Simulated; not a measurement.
# Rh4Te4, PBE: a self-consistent calculation at fixed positions

Program: an electronic-structure code (development build), plane waves with its own PAW datasets. The cell is strained, with displaced atoms. It was generated, and needn't be a real material.

## Input

Lengths are in Å, energies in eV and positions fractional. Keys for the starting density, mixing and convergence are left out.

```yaml
crystal:
  lattice:
    - [6.018761, 3.522909, -0.278635]
    - [-1.995119, 3.503623, 0.061872]
    - [1.770309, 3.475174, 5.697358]
  atoms:
    - { symbol: Rh, position: [0.022021, 0.000796, 0.004078] }
    - { symbol: Rh, position: [0.483226, 0.466952, 0.031237] }
    - { symbol: Rh, position: [0.266987, 0.322867, 0.481112] }
    - { symbol: Rh, position: [0.765897, 0.872754, 0.482598] }
    - { symbol: Te, position: [0.994826, 0.363171, 0.289409] }
    - { symbol: Te, position: [0.533553, 0.840289, 0.260927] }
    - { symbol: Te, position: [0.460194, 0.062328, 0.732944] }
    - { symbol: Te, position: [0.952083, 0.601026, 0.777224] }
kpoints:
  mp_grid: { grid: [3, 5, 3], shift: [0.5, 0.0, 0.0] }
magnetization:
  spin_polarized: false
scf:
  occupations: { method: fermi_dirac }
hamiltonian:
  pseudopotentials: { kind: paw }
  xc: pbe
basis:
  ecutwfc: 420
```

## Result

- Free energy: -53531.0187 eV per cell, -6691.3773 eV per atom (its zero depends on the PAW datasets)
- Energy extrapolated to zero smearing: -53530.9244 eV per cell
- Valence electrons: 132
- k-points at the start of the run: 23
- Spin: not polarised

Electrons near each atom are the smooth valence density's integral over a sphere (radii in Å: Rh 1.40, Te 1.40). The spheres may overlap, only waves up to 11 Å⁻¹ are summed, and the values aren't ionic charges.

| Atom | Electrons |
|---|---|
| Rh 1 | 16.35 |
| Rh 2 | 16.29 |
| Rh 3 | 16.49 |
| Rh 4 | 16.84 |
| Te 5 | 14.51 |
| Te 6 | 14.29 |
| Te 7 | 14.29 |
| Te 8 | 14.12 |

Long-wave Fourier components of the smooth valence density, as its integral over the cell times exp(-iG·r), in electrons:

| h k l | d, Å | Re | Im |
|---|---|---|---|
| 1 0 0 | 6.184 | -0.06 | 0.33 |
| 0 0 1 | 5.790 | -3.45 | -6.50 |
| 1 0 1 | 5.765 | 3.62 | -0.54 |
| 0 1 1 | 3.844 | -5.97 | 6.96 |
| 0 1 0 | 3.770 | 3.55 | -1.66 |
| 1 1 1 | 3.508 | 24.5 | -17.7 |
| 1 0 -1 | 3.495 | -0.43 | -4.22 |
| 2 0 1 | 3.478 | 30.0 | -7.05 |
| 1 -1 0 | 3.467 | 18.9 | 11.6 |
| 1 0 2 | 3.267 | -0.19 | 7.10 |
| 2 0 0 | 3.092 | 34.4 | 10.6 |
| 1 -1 -1 | 3.065 | -25.3 | -8.00 |
| 1 1 0 | 3.018 | -25.6 | 6.42 |
| 1 1 2 | 2.983 | 35.0 | 11.2 |

This state isn't known to be the ground state.
